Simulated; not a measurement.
# K4BiSb2, a composed functional: a self-consistent calculation at fixed positions

Program: an electronic-structure code (development build), plane waves with its own PAW datasets. The cell is a known structure type with other elements put in, then strained and with its atoms displaced. It was generated, and needn't be a real material.

## Input

Lengths are in Å, energies in eV and positions fractional. Keys for the starting density, mixing and convergence are left out.

```yaml
crystal:
  lattice:
    - [6.045405, 0.011587, 0.027064]
    - [3.032318, 5.311926, 0.009857]
    - [3.06804, 1.767904, 9.46894]
  atoms:
    - { symbol: K, position: [0.793133, 0.794534, 0.62434] }
    - { symbol: K, position: [0.205968, 0.205166, 0.374924] }
    - { symbol: K, position: [0.617875, 0.612463, 0.151589] }
    - { symbol: K, position: [0.379345, 0.392578, 0.844356] }
    - { symbol: Bi, position: [0.005305, 0.998265, 0.995104] }
    - { symbol: Sb, position: [0.912504, 0.923162, 0.253748] }
    - { symbol: Sb, position: [0.082958, 0.08599, 0.745154] }
kpoints:
  mp_grid: { grid: [4, 4, 2], shift: [0.0, 0.0, 0.5] }
magnetization:
  spin_polarized: false
scf:
  occupations: { method: gaussian, width: 0.0157 }
  lower_state_search: "off"
hamiltonian:
  pseudopotentials: { kind: paw }
  xc: { exchange: pbe, correlation: lda }
basis:
  ecutwfc: 420
```

## Result

- Free energy: -31812.3064 eV per cell, -4544.6152 eV per atom (its zero depends on the PAW datasets)
- Energy extrapolated to zero smearing: -31812.3056 eV per cell
- Valence electrons: 81
- k-points at the start of the run: 16
- Spin: not polarised

Electrons near each atom are the smooth valence density's integral over a sphere (radii in Å: K 1.40, Bi 1.40, Sb 1.40). The spheres may overlap, only waves up to 11 Å⁻¹ are summed, and the values aren't ionic charges.

| Atom | Electrons |
|---|---|
| K 1 | 7.83 |
| K 2 | 7.83 |
| K 3 | 7.84 |
| K 4 | 7.84 |
| Bi 5 | 13.35 |
| Sb 6 | 13.32 |
| Sb 7 | 13.39 |

Long-wave Fourier components of the smooth valence density, as its integral over the cell times exp(-iG·r), in electrons:

| h k l | d, Å | Re | Im |
|---|---|---|---|
| 0 0 1 | 9.456 | 10.8 | 0.51 |
| 0 1 0 | 5.217 | 26.6 | -0.32 |
| 1 1 1 | 5.180 | 25.8 | -0.17 |
| 1 0 0 | 5.149 | 26.6 | -0.17 |
| 0 1 1 | 4.968 | 12.1 | 0.18 |
| 1 0 1 | 4.933 | 13.4 | 0.14 |
| 1 1 0 | 4.921 | 13.9 | -0.49 |
| 0 0 2 | 4.728 | -17.4 | 0.39 |
| 0 1 -1 | 4.252 | -7.22 | 0.55 |
| 1 1 2 | 4.240 | -7.61 | 0.34 |
| 1 0 -1 | 4.200 | -7.79 | -0.78 |
| 0 1 2 | 3.873 | 13.0 | 1.33 |
| 1 0 2 | 3.868 | 13.6 | 0.32 |
| 1 1 -1 | 3.844 | 13.7 | -0.38 |

This state isn't known to be the ground state.
